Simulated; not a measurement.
# Ba2S6Ta2, r2SCAN: a self-consistent calculation at fixed positions

Program: an electronic-structure code (development build), plane waves with its own PAW datasets. The cell is a crystal's, with a point defect. It was generated, and needn't be a real material.

## Input

Lengths are in Å, energies in eV and positions fractional. Keys for the starting density, mixing and convergence are left out.

```yaml
crystal:
  lattice:
    - [6.825818, 0.06066, 0.078114]
    - [-3.360376, 6.094026, -0.118525]
    - [0.06554, -0.07699, 6.040743]
  atoms:
    - { symbol: Ba, position: [0.342455, 0.665358, 0.749077] }
    - { symbol: Ba, position: [0.668092, 0.327618, 0.244504] }
    - { symbol: S, position: [0.155841, 0.338983, 0.252643] }
    - { symbol: S, position: [0.828851, 0.173241, 0.753266] }
    - { symbol: S, position: [0.656589, 0.832679, 0.242313] }
    - { symbol: S, position: [0.830193, 0.666744, 0.742255] }
    - { symbol: Ta, position: [0.164309, 0.826563, 0.253932] }
    - { symbol: S, position: [0.338022, 0.167591, 0.746719] }
    - { symbol: Ta, position: [0.994428, 0.001294, 0.010056] }
    - { symbol: S, position: [0.992514, 0.996521, 0.507344] }
kpoints:
  mp_grid: { grid: [3, 3, 3], shift: [0.5, 0.0, 0.5] }
magnetization:
  spin_polarized: false
scf:
  occupations: { method: fermi_dirac }
  lower_state_search: "off"
hamiltonian:
  pseudopotentials: { kind: paw }
  xc: r2scan
total_charge: -1
basis:
  ecutwfc: 500
```

## Result

- Free energy: -37249.0295 eV per cell, -3724.9029 eV per atom (its zero depends on the PAW datasets)
- Energy extrapolated to zero smearing: -37248.9479 eV per cell
- Valence electrons: 83
- k-points at the start of the run: 14
- Spin: not polarised

Electrons near each atom are the smooth valence density's integral over a sphere (radii in Å: Ba 1.40, S 1.32, Ta 1.40). The spheres may overlap, only waves up to 11 Å⁻¹ are summed, and the values aren't ionic charges.

| Atom | Electrons |
|---|---|
| Ba 1 | 7.33 |
| Ba 2 | 7.36 |
| S 3 | 5.34 |
| S 4 | 5.37 |
| S 5 | 5.35 |
| S 6 | 5.29 |
| Ta 7 | 11.21 |
| S 8 | 5.27 |
| Ta 9 | 11.27 |
| S 10 | 5.30 |

Long-wave Fourier components of the smooth valence density, as its integral over the cell times exp(-iG·r), in electrons:

| h k l | d, Å | Re | Im |
|---|---|---|---|
| 0 1 0 | 6.122 | 15.6 | 4.98 |
| 0 0 1 | 6.038 | 5.80 | -6.24 |
| 1 0 0 | 6.006 | 15.7 | -3.80 |
| 1 -1 0 | 5.916 | 9.10 | -3.69 |
| 0 1 -1 | 4.356 | 3.16 | 2.36 |
| 1 -1 1 | 4.295 | -1.44 | 3.60 |
| 1 0 1 | 4.274 | 2.71 | -2.96 |
| 0 1 1 | 4.244 | 7.31 | -3.26 |
| 1 0 -1 | 4.243 | 6.85 | 4.32 |
| 1 -1 -1 | 4.159 | 11.1 | -2.33 |
| 1 1 0 | 3.531 | 17.3 | 0.45 |
| 1 -2 0 | 3.475 | 8.14 | -0.86 |
| 2 -1 0 | 3.412 | 7.81 | -0.05 |
| 1 1 -1 | 3.062 | 3.78 | 4.31 |

This state isn't known to be the ground state.
